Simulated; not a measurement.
# RbHgF3, r2SCAN: a self-consistent calculation at fixed positions

Program: an electronic-structure code (development build), plane waves with its own PAW datasets. The cell is strained, with displaced atoms. It was generated, and needn't be a real material.

## Input

Lengths are in Å, energies in eV and positions fractional. Keys for the starting density, mixing and convergence are left out.

```yaml
crystal:
  lattice:
    - [4.481131, 0.002096, -0.001781]
    - [0.002096, 4.483971, 0.000805]
    - [-0.001781, 0.000805, 4.48199]
  atoms:
    - { symbol: Rb, position: [0.985642, 0.014243, 0.986281] }
    - { symbol: Hg, position: [0.47072, 0.524953, 0.48821] }
    - { symbol: F, position: [0.008683, 0.4855, 0.493462] }
    - { symbol: F, position: [0.481414, 0.944812, 0.423776] }
    - { symbol: F, position: [0.519636, 0.504543, 0.998646] }
kpoints:
  mp_grid: { grid: [4, 4, 4], shift: [0.0, 0.0, 0.0] }
magnetization:
  spin_polarized: false
scf:
  occupations: { method: fermi_dirac }
  lower_state_search: "off"
hamiltonian:
  pseudopotentials: { kind: paw }
  xc: r2scan
basis:
  ecutwfc: 500
```

## Result

- Free energy: -19536.2082 eV per cell, -3907.2416 eV per atom (its zero depends on the PAW datasets)
- Energy extrapolated to zero smearing: -19536.2080 eV per cell
- Valence electrons: 50
- k-points at the start of the run: 36
- Spin: not polarised

Electrons near each atom are the smooth valence density's integral over a sphere (radii in Å: Rb 1.40, Hg 1.40, F 0.96). The spheres may overlap, only waves up to 11 Å⁻¹ are summed, and the values aren't ionic charges.

| Atom | Electrons |
|---|---|
| Rb 1 | 7.44 |
| Hg 2 | 18.76 |
| F 3 | 6.73 |
| F 4 | 6.79 |
| F 5 | 6.71 |

Long-wave Fourier components of the smooth valence density, as the integral over the cell of the density times exp(-iG·r), in electrons:

| h k l | d, Å | Re | Im |
|---|---|---|---|
| 0 1 0 | 4.484 | -16.4 | 3.66 |
| 0 0 1 | 4.482 | -15.4 | -3.80 |
| 1 0 0 | 4.481 | -15.8 | -2.62 |
| 1 1 0 | 3.171 | 12.3 | -3.25 |
| 0 1 1 | 3.171 | 13.5 | -4.41 |
| 1 0 -1 | 3.170 | 11.4 | 0.72 |
| 0 1 -1 | 3.169 | 11.4 | -2.46 |
| 1 -1 0 | 3.168 | 11.2 | 6.69 |
| 1 0 1 | 3.168 | 10.3 | 8.01 |
| 1 1 -1 | 2.589 | 7.45 | -0.72 |
| 1 1 1 | 2.588 | 5.44 | 2.94 |
| 1 -1 -1 | 2.588 | 6.57 | -7.31 |
| 1 -1 1 | 2.586 | 8.11 | -3.21 |
| 0 2 0 | 2.242 | 23.7 | 0.11 |

This state isn't known to be the ground state.
